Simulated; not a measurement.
# Sn, r2SCAN: a self-consistent calculation at fixed positions

Program: an electronic-structure code (development build), plane waves with its own PAW datasets. The system is an isolated atom, molecule or cluster in a periodic box.

## Input

Lengths are in Å, energies in eV and positions fractional. Keys for the starting density, mixing and convergence are left out.

```yaml
crystal:
  lattice:
    - [10.809167, 0.0, 0.0]
    - [0.0, 10.809167, 0.0]
    - [0.0, 0.0, 10.809167]
  atoms:
    - { symbol: Sn, position: [0.5, 0.5, 0.5], spin: 2.0 }
kpoints:
  mp_grid: { grid: [1, 1, 1], shift: [0.0, 0.0, 0.0] }
magnetization:
  spin_polarized: true
scf:
  occupations: { method: cold, width: 0.069 }
hamiltonian:
  pseudopotentials: { kind: paw }
  xc: r2scan
basis:
  ecutwfc: 500
```

## Result

- Free energy: -6035.3800 eV per cell, -6035.3800 eV per atom (its zero depends on the PAW datasets)
- Energy extrapolated to zero smearing: -6035.3800 eV per cell
- Valence electrons: 14
- k-points at the start of the run: 1 (the crystal's symmetry wasn't imposed)
- Spin: collinear
- Total spin moment of the cell: about 2.0 μB

Electrons near each atom are the smooth valence density's integral over a sphere (radii in Å: Sn 1.40). The spheres may overlap, only waves up to 11 Å⁻¹ are summed, and the values aren't ionic charges. The spin moments are the program's own, from other spheres that don't overlap.

| Atom | Electrons | Spin moment, μB |
|---|---|---|
| Sn 1 | 11.97 | 2.00 |

Long-wave Fourier components of the smooth valence density, as its integral over the cell times exp(-iG·r), in electrons:

| h k l | d, Å | Re | Im |
|---|---|---|---|
| 0 0 1 | 10.809 | -13.2 | 0.00 |
| 0 1 0 | 10.809 | -13.2 | 0.00 |
| 1 0 0 | 10.809 | -13.2 | 0.00 |
| 0 1 1 | 7.643 | 12.5 | 0.00 |
| 0 1 -1 | 7.643 | 12.7 | 0.00 |
| 1 0 1 | 7.643 | 12.5 | 0.00 |
| 1 0 -1 | 7.643 | 12.7 | 0.00 |
| 1 1 0 | 7.643 | 12.7 | 0.00 |
| 1 -1 0 | 7.643 | 12.5 | 0.00 |
| 1 1 1 | 6.241 | -11.9 | 0.00 |
| 1 1 -1 | 6.241 | -12.3 | 0.00 |
| 1 -1 1 | 6.241 | -11.9 | 0.00 |
| 1 -1 -1 | 6.241 | -11.9 | 0.00 |
| 0 0 2 | 5.405 | 11.4 | 0.00 |

This state isn't known to be the ground state.
